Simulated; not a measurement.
# Au2TmIn, PBE: a self-consistent calculation at fixed positions

Program: an electronic-structure code (development build), plane waves with its own PAW datasets. The cell is strained, with displaced atoms. It was generated, and needn't be a real material.

## Input

Lengths are in Å, energies in eV and positions fractional. Keys for the starting density, mixing and convergence are left out.

```yaml
crystal:
  lattice:
    - [0.043916, 3.561803, 3.462433]
    - [3.47513, 0.070583, 3.435765]
    - [3.501113, 3.561117, 0.044601]
  atoms:
    - { symbol: Au, position: [0.267496, 0.254654, 0.214976] }
    - { symbol: Au, position: [0.693955, 0.847193, 0.723518] }
    - { symbol: Tm, position: [0.455598, 0.493565, 0.466846], spin: 2.0 }
    - { symbol: In, position: [0.898346, 0.003329, 0.043522] }
kpoints:
  mp_grid: { grid: [5, 5, 5], shift: [0.5, 0.0, 0.5] }
magnetization:
  spin_polarized: true
scf:
  occupations: { method: fermi_dirac }
  lower_state_search: "off"
hamiltonian:
  pseudopotentials: { kind: paw }
  xc: pbe
basis:
  ecutwfc: 420
```

## Result

- Free energy: -44809.7188 eV per cell, -11202.4297 eV per atom (its zero depends on the PAW datasets)
- Valence electrons: 74
- Spin: collinear
- Total spin moment of the cell: about 1.4 μB

Electrons near each atom are the smooth valence density's integral over a sphere (radii in Å: Au 1.40, Tm 1.40, In 1.40). The spheres may overlap, only waves up to 11 Å⁻¹ are summed, and the values aren't ionic charges. The spin moments are the program's own, from other spheres that don't overlap.

| Atom | Electrons | Spin moment, μB |
|---|---|---|
| Au 1 | 17.97 | 0.00 |
| Au 2 | 17.97 | 0.00 |
| Tm 3 | 21.00 | 1.38 |
| In 4 | 11.59 | 0.00 |

Long-wave Fourier components of the smooth valence density, as the integral over the cell of the density times exp(-iG·r), in electrons:

| h k l | d, Å | Re | Im |
|---|---|---|---|
| 1 1 1 | 4.070 | -9.37 | -6.01 |
| 1 0 0 | 4.003 | -16.5 | -0.24 |
| 0 0 1 | 4.001 | -7.99 | -6.12 |
| 0 1 0 | 3.963 | -0.98 | -3.52 |
| 1 0 1 | 3.525 | -1.61 | 3.05 |
| 0 1 1 | 3.466 | -0.20 | 4.91 |
| 1 1 0 | 3.426 | -2.61 | 15.4 |
| 1 1 2 | 2.496 | 35.5 | 13.4 |
| 2 1 1 | 2.482 | 32.0 | 17.4 |
| 1 -1 0 | 2.447 | 33.0 | 14.0 |
| 1 2 1 | 2.442 | 33.9 | 3.70 |
| 0 1 -1 | 2.432 | 35.1 | -9.65 |
| 1 0 -1 | 2.431 | 35.4 | 4.44 |
| 2 1 2 | 2.142 | -4.42 | -7.72 |

This state isn't known to be the ground state. An open f shell has many self-consistent states, and a run often ends in a higher one.
